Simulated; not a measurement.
# Mn2Ge2O6Pt, PBE +U: a self-consistent calculation at fixed positions

Program: an electronic-structure code (development build), plane waves with its own PAW datasets. The cell is a crystal's, with a point defect. It was generated, and needn't be a real material.

## Input

Lengths are in Å, energies in eV and positions fractional. Keys for the starting density, mixing and convergence are left out.

```yaml
crystal:
  lattice:
    - [5.302218, 0.019186, -0.016337]
    - [-2.634493, 4.506947, 0.045517]
    - [-2.661125, 1.536982, 5.07168]
  atoms:
    - { symbol: Mn, position: [0.385309, 0.637768, 0.087186] }
    - { symbol: Mn, position: [0.633503, 0.309927, 0.927754] }
    - { symbol: Ge, position: [0.140967, 0.852507, 0.449009] }
    - { symbol: Ge, position: [0.84054, 0.151363, 0.518997] }
    - { symbol: O, position: [0.519319, 0.773458, 0.736963] }
    - { symbol: O, position: [0.191436, 0.063885, 0.721075] }
    - { symbol: O, position: [0.925492, 0.377305, 0.756486] }
    - { symbol: O, position: [0.475595, 0.223765, 0.29514] }
    - { symbol: O, position: [0.789731, 0.97505, 0.268473] }
    - { symbol: O, position: [0.043218, 0.55103, 0.265021] }
    - { symbol: Pt, position: [0.93318, 0.966384, 0.957828] }
kpoints:
  mp_grid: { grid: [4, 4, 4], shift: [0.0, 0.5, 0.5] }
magnetization:
  spin_polarized: true
scf:
  occupations: { method: fermi_dirac }
hamiltonian:
  pseudopotentials: { kind: paw }
  xc: pbe
  hubbard:
    projectors: all-electron-ortho-atomic
    sites: [{ species: Mn, l: d, u: 4.6, j: 0.52 }]
basis:
  ecutwfc: 420
```

## Result

- Free energy: -32304.8864 eV per cell, -2936.8079 eV per atom (its zero depends on the PAW datasets)
- Energy extrapolated to zero smearing: -32304.8476 eV per cell
- Valence electrons: 112
- k-points at the start of the run: 32
- Spin: collinear
- Total spin moment of the cell: about -0.1 μB

Electrons near each atom are the smooth valence density's integral over a sphere (radii in Å: Mn 1.40, Ge 1.40, O 0.95, Pt 1.40). The spheres may overlap, only waves up to 11 Å⁻¹ are summed, and the values aren't ionic charges. The spin moments are the program's own, from other spheres that don't overlap.

| Atom | Electrons | Spin moment, μB |
|---|---|---|
| Mn 1 | 14.04 | -4.14 |
| Mn 2 | 14.18 | 4.02 |
| Ge 3 | 13.41 | 0.00 |
| Ge 4 | 14.30 | 0.00 |
| O 5 | 5.74 | -0.01 |
| O 6 | 5.75 | 0.01 |
| O 7 | 5.78 | 0.01 |
| O 8 | 5.72 | -0.01 |
| O 9 | 5.77 | -0.01 |
| O 10 | 5.68 | 0.00 |
| Pt 11 | 17.76 | -0.02 |

Long-wave Fourier components of the smooth valence density, as its integral over the cell times exp(-iG·r), in electrons:

| h k l | d, Å | Re | Im |
|---|---|---|---|
| 0 0 1 | 5.051 | 9.83 | 0.71 |
| 1 0 0 | 4.394 | 11.1 | 8.42 |
| 1 -1 -1 | 4.381 | 12.2 | 1.39 |
| 0 1 0 | 4.309 | 17.4 | -2.49 |
| 1 0 -1 | 3.919 | -5.73 | 3.21 |
| 0 1 1 | 3.907 | -1.20 | 6.77 |
| 1 -1 0 | 3.882 | -3.67 | 5.67 |
| 1 -1 -2 | 2.933 | -18.6 | -0.01 |
| 1 0 1 | 2.925 | -20.2 | 7.23 |
| 0 1 -1 | 2.879 | -19.9 | -2.44 |
| 2 -1 -1 | 2.651 | 30.6 | -2.77 |
| 1 1 0 | 2.626 | 36.9 | 6.78 |
| 1 -2 -1 | 2.610 | 33.0 | -9.12 |
| 0 1 2 | 2.536 | 18.3 | 8.02 |

This state isn't known to be the ground state.
